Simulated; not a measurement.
# Sm4As4Te4, PBE: a self-consistent calculation at fixed positions

Program: an electronic-structure code (development build), plane waves with its own PAW datasets. The cell is strained, with displaced atoms. It was generated, and needn't be a real material.

## Input

Lengths are in Å, energies in eV and positions fractional. Keys for the starting density, mixing and convergence are left out.

```yaml
crystal:
  lattice:
    - [7.803022, -0.008662, -0.006828]
    - [-0.004641, 4.222393, 0.017313]
    - [-0.008955, 0.042373, 10.227018]
  atoms:
    - { symbol: Sm, position: [0.250591, 0.227837, 0.326139] }
    - { symbol: Sm, position: [0.262964, 0.729396, 0.80451] }
    - { symbol: Sm, position: [0.743622, 0.300871, 0.150886] }
    - { symbol: Sm, position: [0.725092, 0.754572, 0.676946] }
    - { symbol: As, position: [0.053453, 0.226296, 0.033561] }
    - { symbol: As, position: [0.416191, 0.799434, 0.531793] }
    - { symbol: As, position: [0.565774, 0.297278, 0.450489] }
    - { symbol: As, position: [0.909926, 0.784591, 0.962056] }
    - { symbol: Te, position: [0.08515, 0.24806, 0.650478] }
    - { symbol: Te, position: [0.426646, 0.701873, 0.105892] }
    - { symbol: Te, position: [0.59301, 0.284384, 0.857519] }
    - { symbol: Te, position: [0.975351, 0.811708, 0.341424] }
kpoints:
  mp_grid: { grid: [3, 4, 2], shift: [0.0, 0.5, 0.5] }
magnetization:
  spin_polarized: false
scf:
  occupations: { method: fermi_dirac }
  lower_state_search: "off"
hamiltonian:
  pseudopotentials: { kind: paw }
  xc: pbe
basis:
  ecutwfc: 420
```

## Result

- Free energy: -80315.8313 eV per cell, -6692.9859 eV per atom (its zero depends on the PAW datasets)
- Energy extrapolated to zero smearing: -80314.2543 eV per cell
- Valence electrons: 188
- k-points at the start of the run: 12
- Spin: not polarised

Electrons near each atom are the smooth valence density's integral over a sphere (radii in Å: Sm 1.40, As 1.40, Te 1.40). The spheres may overlap, only waves up to 11 Å⁻¹ are summed, and the values aren't ionic charges.

| Atom | Electrons |
|---|---|
| Sm 1 | 13.73 |
| Sm 2 | 13.69 |
| Sm 3 | 13.71 |
| Sm 4 | 13.70 |
| As 5 | 14.12 |
| As 6 | 14.09 |
| As 7 | 14.04 |
| As 8 | 14.11 |
| Te 9 | 14.16 |
| Te 10 | 14.13 |
| Te 11 | 14.21 |
| Te 12 | 14.17 |

Long-wave Fourier components of the smooth valence density, as its integral over the cell times exp(-iG·r), in electrons:

| h k l | d, Å | Re | Im |
|---|---|---|---|
| 0 0 1 | 10.227 | 4.78 | 2.92 |
| 1 0 0 | 7.803 | -2.15 | -2.33 |
| 1 0 -1 | 6.209 | 17.6 | 14.9 |
| 1 0 1 | 6.198 | 13.2 | 6.59 |
| 0 0 2 | 5.113 | 7.79 | -0.95 |
| 1 0 -2 | 4.280 | -12.8 | 3.23 |
| 1 0 2 | 4.274 | 1.34 | 4.42 |
| 0 1 0 | 4.222 | -0.05 | -0.79 |
| 0 1 1 | 3.914 | -20.4 | -1.12 |
| 2 0 0 | 3.901 | 13.4 | -5.51 |
| 0 1 -1 | 3.891 | 8.29 | 0.84 |
| 1 -1 0 | 3.717 | 9.90 | -2.15 |
| 1 1 0 | 3.710 | 16.3 | -7.25 |
| 2 0 -1 | 3.647 | -17.0 | 15.3 |

This state isn't known to be the ground state.
